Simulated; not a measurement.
# KF6RhRb2, PBE +U: a self-consistent calculation at fixed positions

Program: an electronic-structure code (development build), plane waves with its own PAW datasets. The cell matches entry 1539954 of the Crystallography Open Database, at 1.028 times its volume per atom.

## Input

Lengths are in Å, energies in eV and positions fractional. Keys for the starting density, mixing and convergence are left out.

```yaml
crystal:
  lattice:
    - [0.0, 4.479687, 4.479687]
    - [4.479687, 0.0, 4.479687]
    - [4.479687, 4.479687, 0.0]
  atoms:
    - { symbol: K, position: [0.5, 0.5, 0.5] }
    - { symbol: F, position: [0.776, 0.224, 0.224] }
    - { symbol: F, position: [0.224, 0.776, 0.224] }
    - { symbol: F, position: [0.224, 0.776, 0.776] }
    - { symbol: F, position: [0.776, 0.224, 0.776] }
    - { symbol: F, position: [0.224, 0.224, 0.776] }
    - { symbol: F, position: [0.776, 0.776, 0.224] }
    - { symbol: Rh, position: [0.0, 0.0, 0.0] }
    - { symbol: Rb, position: [0.25, 0.25, 0.25] }
    - { symbol: Rb, position: [0.75, 0.75, 0.75] }
kpoints:
  mp_grid: { grid: [4, 4, 4], shift: [0.0, 0.0, 0.0] }
magnetization:
  spin_polarized: false
scf:
  occupations: { method: gaussian, width: 0.0166 }
hamiltonian:
  pseudopotentials: { kind: paw }
  xc: pbe
  hubbard:
    projectors: all-electron-ortho-atomic
    sites: [{ species: Rh, l: d, u: 1.33, j: 0.77 }]
    double_counting: amf
basis:
  ecutwfc: 420
```

## Result

- Free energy: -19332.9055 eV per cell, -1933.2906 eV per atom (its zero depends on the PAW datasets)
- Energy extrapolated to zero smearing: -19332.9055 eV per cell
- Valence electrons: 86
- k-points at the start of the run: 8
- Spin: not polarised

Electrons near each atom are the smooth valence density's integral over a sphere (radii in Å: K 1.40, F 0.96, Rh 1.40, Rb 1.40). The spheres may overlap, only waves up to 11 Å⁻¹ are summed, and the values aren't ionic charges.

| Atom | Electrons |
|---|---|
| K 1 | 7.96 |
| F 2 | 6.69 |
| F 3 | 6.69 |
| F 4 | 6.69 |
| F 5 | 6.69 |
| F 6 | 6.69 |
| F 7 | 6.69 |
| Rh 8 | 16.50 |
| Rb 9 | 7.44 |
| Rb 10 | 7.44 |

Eigenvalues of the Hubbard occupation matrices (for one spin):

- Rh 8 4d: 0.34 0.34 0.99 0.99 0.99

Long-wave Fourier components of the smooth valence density, as its integral over the cell times exp(-iG·r), in electrons:

| h k l | d, Å | Re | Im |
|---|---|---|---|
| 0 0 1 | 5.173 | 13.4 | 0.00 |
| 0 1 0 | 5.173 | 13.4 | 0.00 |
| 1 0 0 | 5.173 | 13.4 | 0.00 |
| 1 1 1 | 5.173 | 13.4 | 0.00 |
| 0 1 1 | 4.480 | 21.3 | 0.00 |
| 1 0 1 | 4.480 | 21.3 | 0.00 |
| 1 1 0 | 4.480 | 21.3 | 0.00 |
| 0 1 -1 | 3.168 | 15.0 | 0.00 |
| 1 0 -1 | 3.168 | 15.0 | 0.00 |
| 1 1 2 | 3.168 | 15.0 | 0.00 |
| 1 2 1 | 3.168 | 15.0 | 0.00 |
| 1 -1 0 | 3.168 | 15.0 | 0.00 |
| 2 1 1 | 3.168 | 15.0 | 0.00 |
| 0 1 2 | 2.701 | 3.51 | 0.00 |

This state isn't known to be the ground state.
